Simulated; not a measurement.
# AuAg3Ba, r2SCAN: a self-consistent calculation at fixed positions

Program: an electronic-structure code (development build), plane waves with its own PAW datasets. The cell is a known structure type with other elements put in, then strained and with its atoms displaced. It was generated, and needn't be a real material.

## Input

Lengths are in Å, energies in eV and positions fractional. Keys for the starting density, mixing and convergence are left out.

```yaml
crystal:
  lattice:
    - [4.664523, 0.026643, -0.011327]
    - [0.026643, 4.730827, 0.014641]
    - [-0.011327, 0.014641, 4.770183]
  atoms:
    - { symbol: Au, position: [0.526102, 0.499774, 0.484886] }
    - { symbol: Ag, position: [0.469771, 0.469287, 0.022884] }
    - { symbol: Ag, position: [0.985564, 0.484618, 0.522165] }
    - { symbol: Ag, position: [0.513363, 0.976387, 0.517584] }
    - { symbol: Ba, position: [0.984718, 0.98884, 0.003046] }
kpoints:
  mp_grid: { grid: [4, 4, 4], shift: [0.5, 0.0, 0.5] }
magnetization:
  spin_polarized: false
scf:
  occupations: { method: fermi_dirac }
  lower_state_search: "off"
hamiltonian:
  pseudopotentials: { kind: paw }
  xc: r2scan
basis:
  ecutwfc: 500
```

## Result

- Free energy: -41935.7931 eV per cell, -8387.1586 eV per atom (its zero depends on the PAW datasets)
- Energy extrapolated to zero smearing: -41935.7546 eV per cell
- Valence electrons: 86
- k-points at the start of the run: 32
- Spin: not polarised

Electrons near each atom are the smooth valence density's integral over a sphere (radii in Å: Au 1.40, Ag 1.40, Ba 1.40). The spheres may overlap, only waves up to 11 Å⁻¹ are summed, and the values aren't ionic charges.

| Atom | Electrons |
|---|---|
| Au 1 | 18.94 |
| Ag 2 | 18.52 |
| Ag 3 | 18.67 |
| Ag 4 | 18.53 |
| Ba 5 | 7.40 |

Long-wave Fourier components of the smooth valence density, as its integral over the cell times exp(-iG·r), in electrons:

| h k l | d, Å | Re | Im |
|---|---|---|---|
| 0 0 1 | 4.770 | -25.2 | 0.10 |
| 0 1 0 | 4.731 | -25.2 | -1.84 |
| 1 0 0 | 4.664 | -24.8 | 2.88 |
| 0 1 1 | 3.369 | 3.25 | -0.33 |
| 0 1 -1 | 3.349 | 4.03 | -5.63 |
| 1 0 -1 | 3.343 | 3.91 | -10.0 |
| 1 1 0 | 3.340 | 2.30 | 0.30 |
| 1 0 1 | 3.327 | 2.97 | -3.17 |
| 1 -1 0 | 3.303 | 3.36 | 1.18 |
| 1 1 1 | 2.737 | 27.1 | 3.95 |
| 1 1 -1 | 2.735 | 25.3 | 15.0 |
| 1 -1 -1 | 2.725 | 27.4 | 4.65 |
| 1 -1 1 | 2.705 | 26.2 | -6.55 |
| 0 0 2 | 2.385 | 40.8 | -6.38 |

This state isn't known to be the ground state.
